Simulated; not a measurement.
# Nd4Fe2InOs4, r2SCAN: a self-consistent calculation at fixed positions

Program: an electronic-structure code (development build), plane waves with its own PAW datasets. The cell is a known structure type with other elements put in, at an estimated volume. It was generated, and needn't be a real material.

## Input

Lengths are in Å, energies in eV and positions fractional. Keys for the starting density, mixing and convergence are left out.

```yaml
crystal:
  lattice:
    - [0.0, 4.194837, 0.0]
    - [7.754443, -2.097418, 0.0]
    - [2.056445, 0.0, -6.699145]
  atoms:
    - { symbol: Nd, position: [0.34754, 0.69508, 0.93785] }
    - { symbol: Nd, position: [0.65246, 0.30492, 0.06215] }
    - { symbol: Nd, position: [0.58823, 0.17646, 0.62154] }
    - { symbol: Nd, position: [0.41177, 0.82354, 0.37846] }
    - { symbol: Fe, position: [0.21763, 0.43526, 0.37238] }
    - { symbol: Fe, position: [0.78237, 0.56474, 0.62762] }
    - { symbol: In, position: [0.0, 0.0, 0.0] }
    - { symbol: Os, position: [0.0659, 0.1318, 0.34579] }
    - { symbol: Os, position: [0.9341, 0.8682, 0.65421] }
    - { symbol: Os, position: [0.20913, 0.41826, 0.72435] }
    - { symbol: Os, position: [0.79087, 0.58174, 0.27565] }
kpoints:
  mp_grid: { grid: [5, 3, 3], shift: [0.0, 0.0, 0.0] }
magnetization:
  spin_polarized: false
scf:
  occupations: { method: fermi_dirac }
  lower_state_search: standard
hamiltonian:
  pseudopotentials: { kind: paw }
  xc: r2scan
basis:
  ecutwfc: 500
```

## Result

- Free energy: -89543.5197 eV per cell, -8140.3200 eV per atom (its zero depends on the PAW datasets)
- Energy extrapolated to zero smearing: -89542.7864 eV per cell
- Valence electrons: 165
- k-points at the start of the run: 23
- Spin: not polarised

Electrons near each atom are the smooth valence density's integral over a sphere (radii in Å: Nd 1.40, Fe 1.40, In 1.40, Os 1.40). The spheres may overlap, only waves up to 11 Å⁻¹ are summed, and the values aren't ionic charges.

| Atom | Electrons |
|---|---|
| Nd 1 | 11.65 |
| Nd 2 | 11.65 |
| Nd 3 | 11.65 |
| Nd 4 | 11.65 |
| Fe 5 | 16.23 |
| Fe 6 | 16.23 |
| In 7 | 11.60 |
| Os 8 | 15.03 |
| Os 9 | 15.03 |
| Os 10 | 14.98 |
| Os 11 | 14.98 |

Long-wave Fourier components of the smooth valence density, as its integral over the cell times exp(-iG·r), in electrons:

| h k l | d, Å | Re | Im |
|---|---|---|---|
| 0 1 0 | 7.413 | -19.0 | 0.00 |
| 0 0 1 | 6.699 | -25.1 | 0.00 |
| 0 1 1 | 5.907 | 2.95 | 0.00 |
| 0 1 -1 | 4.373 | 15.0 | 0.00 |
| 1 -1 0 | 4.036 | 16.6 | 0.00 |
| 1 0 0 | 4.036 | 16.6 | 0.00 |
| 0 2 1 | 3.741 | -18.8 | 0.00 |
| 0 2 0 | 3.707 | 13.1 | 0.00 |
| 1 0 1 | 3.586 | -10.6 | 0.00 |
| 1 -1 -1 | 3.586 | -10.6 | 0.00 |
| 0 1 2 | 3.457 | 15.0 | 0.00 |
| 0 0 2 | 3.350 | -7.81 | 0.00 |
| 1 0 -1 | 3.341 | 0.10 | 0.00 |
| 1 -1 1 | 3.341 | 0.10 | 0.00 |

This state isn't known to be the ground state.
